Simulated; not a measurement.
# Ni2Os2P2O10, PBE +U: a self-consistent calculation at fixed positions

Program: an electronic-structure code (development build), plane waves with its own PAW datasets. The cell is a known structure type with other elements put in, at an estimated volume. It was generated, and needn't be a real material.

## Input

Lengths are in Å, energies in eV and positions fractional. Keys for the starting density, mixing and convergence are left out.

```yaml
crystal:
  lattice:
    - [6.20408912, 0.0, 0.0]
    - [-2.27820258, 5.88636599, 0.0]
    - [-0.45604361, -1.74723199, 4.48825316]
  atoms:
    - { symbol: Ni, position: [0.3634, 0.7345, 0.8307] }
    - { symbol: Ni, position: [0.6366, 0.2655, 0.1693] }
    - { symbol: Os, position: [0.23608, 0.96812, 0.40945] }
    - { symbol: Os, position: [0.76392, 0.03188, 0.59055] }
    - { symbol: P, position: [0.1864, 0.3875, 0.1578] }
    - { symbol: P, position: [0.8136, 0.6125, 0.8422] }
    - { symbol: O, position: [0.501, 0.05, 0.77] }
    - { symbol: O, position: [0.499, 0.95, 0.23] }
    - { symbol: O, position: [0.228, 0.628, 0.416] }
    - { symbol: O, position: [0.772, 0.372, 0.584] }
    - { symbol: O, position: [0.235, 0.423, 0.864] }
    - { symbol: O, position: [0.765, 0.577, 0.136] }
    - { symbol: O, position: [0.917, 0.202, 0.084] }
    - { symbol: O, position: [0.083, 0.798, 0.916] }
    - { symbol: O, position: [0.347, 0.275, 0.268] }
    - { symbol: O, position: [0.653, 0.725, 0.732] }
kpoints:
  mp_grid: { grid: [3, 4, 4], shift: [0.5, 0.5, 0.0] }
magnetization:
  spin_polarized: true
scf:
  occupations: { method: fermi_dirac, width: 0.0461 }
hamiltonian:
  pseudopotentials: { kind: paw }
  xc: pbe
  hubbard:
    projectors: all-electron-ortho-atomic
    sites:
      - { species: Ni, l: d, u_eff: 3.65 }
      - { species: Os, l: d, u_eff: 3.62 }
basis:
  ecutwfc: 420
```

## Result

- Free energy: -41617.6945 eV per cell, -2601.1059 eV per atom (its zero depends on the PAW datasets)
- Energy extrapolated to zero smearing: -41617.6944 eV per cell
- Valence electrons: 138
- k-points at the start of the run: 24 (the crystal's symmetry wasn't imposed)
- Spin: collinear
- Total spin moment of the cell: about -2.0 μB

Electrons near each atom are the smooth valence density's integral over a sphere (radii in Å: Ni 1.38, Os 1.40, P 1.39, O 0.95). The spheres may overlap, only waves up to 11 Å⁻¹ are summed, and the values aren't ionic charges. The spin moments are the program's own, from other spheres that don't overlap.

| Atom | Electrons | Spin moment, μB |
|---|---|---|
| Ni 1 | 18.58 | -1.58 |
| Ni 2 | 18.58 | -1.58 |
| Os 3 | 14.77 | 0.50 |
| Os 4 | 14.77 | 0.50 |
| P 5 | 9.31 | -0.01 |
| P 6 | 9.31 | -0.01 |
| O 7 | 5.82 | -0.08 |
| O 8 | 5.82 | -0.08 |
| O 9 | 5.94 | -0.03 |
| O 10 | 5.94 | -0.03 |
| O 11 | 5.89 | -0.01 |
| O 12 | 5.89 | -0.01 |
| O 13 | 5.87 | -0.04 |
| O 14 | 5.87 | -0.04 |
| O 15 | 5.94 | -0.04 |
| O 16 | 5.94 | -0.04 |

Long-wave Fourier components of the smooth valence density, as its integral over the cell times exp(-iG·r), in electrons:

| h k l | d, Å | Re | Im |
|---|---|---|---|
| 1 0 0 | 5.632 | -21.6 | 0.00 |
| 0 1 0 | 5.485 | 11.9 | 0.00 |
| 1 -1 0 | 5.117 | -30.6 | 0.00 |
| 0 0 1 | 4.488 | 5.14 | 0.00 |
| 0 1 -1 | 4.327 | 12.9 | 0.00 |
| 1 0 -1 | 3.983 | -4.41 | 0.00 |
| 1 -1 1 | 3.616 | -28.3 | 0.00 |
| 1 1 0 | 3.309 | 17.0 | 0.00 |
| 1 1 -1 | 3.272 | -1.57 | 0.00 |
| 1 -1 -1 | 3.175 | 23.5 | 0.00 |
| 1 0 1 | 3.174 | -0.88 | 0.00 |
| 2 -1 0 | 3.069 | 19.5 | 0.00 |
| 1 -2 0 | 2.997 | 1.53 | 0.00 |
| 0 1 1 | 2.983 | -40.5 | 0.00 |

This state isn't known to be the ground state.
